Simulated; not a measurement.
# RhGa, r2SCAN +U: a self-consistent calculation at fixed positions

Program: an electronic-structure code (development build), plane waves with its own PAW datasets. The cell is a known structure type with other elements put in, at an estimated volume. It was generated, and needn't be a real material.

## Input

Lengths are in Å, energies in eV and positions fractional. Keys for the starting density, mixing and convergence are left out.

```yaml
crystal:
  lattice:
    - [2.960505, 0.0, 0.0]
    - [0.0, 2.960505, 0.0]
    - [0.0, 0.0, 2.960505]
  atoms:
    - { symbol: Rh, position: [0.5, 0.5, 0.5] }
    - { symbol: Ga, position: [0.0, 0.0, 0.0] }
kpoints:
  mp_grid: { grid: [6, 6, 6], shift: [0.0, 0.0, 0.0] }
magnetization:
  spin_polarized: false
scf:
  occupations: { method: methfessel_paxton, width: 0.1186 }
  lower_state_search: "off"
hamiltonian:
  pseudopotentials: { kind: paw }
  xc: r2scan
  hubbard:
    projectors: all-electron-ortho-atomic
    sites: [{ species: Rh, l: d, u_eff: 2.17 }]
basis:
  ecutwfc: 500
```

## Result

- Free energy: -10205.6090 eV per cell, -5102.8045 eV per atom (its zero depends on the PAW datasets)
- Energy extrapolated to zero smearing: -10205.6087 eV per cell
- Valence electrons: 30
- k-points at the start of the run: 20
- Spin: not polarised

Electrons near each atom are the smooth valence density's integral over a sphere (radii in Å: Rh 1.40, Ga 1.40). The spheres may overlap, only waves up to 11 Å⁻¹ are summed, and the values aren't ionic charges.

| Atom | Electrons |
|---|---|
| Rh 1 | 16.82 |
| Ga 2 | 12.50 |

Eigenvalues of the Hubbard occupation matrices (for one spin):

- Rh 1 4d: 0.81 0.81 0.88 0.88 0.88

Long-wave Fourier components of the smooth valence density, as its integral over the cell times exp(-iG·r), in electrons:

| h k l | d, Å | Re | Im |
|---|---|---|---|
| 0 0 1 | 2.961 | -1.67 | 0.00 |
| 0 1 0 | 2.961 | -1.67 | 0.00 |
| 1 0 0 | 2.961 | -1.67 | 0.00 |
| 0 1 1 | 2.093 | 14.3 | 0.00 |
| 0 1 -1 | 2.093 | 14.3 | 0.00 |
| 1 0 1 | 2.093 | 14.3 | 0.00 |
| 1 0 -1 | 2.093 | 14.3 | 0.00 |
| 1 1 0 | 2.093 | 14.3 | 0.00 |
| 1 -1 0 | 2.093 | 14.3 | 0.00 |
| 1 1 1 | 1.709 | 1.03 | 0.00 |
| 1 1 -1 | 1.709 | 1.03 | 0.00 |
| 1 -1 1 | 1.709 | 1.03 | 0.00 |
| 1 -1 -1 | 1.709 | 1.03 | 0.00 |
| 0 0 2 | 1.480 | 8.96 | 0.00 |

This state isn't known to be the ground state.
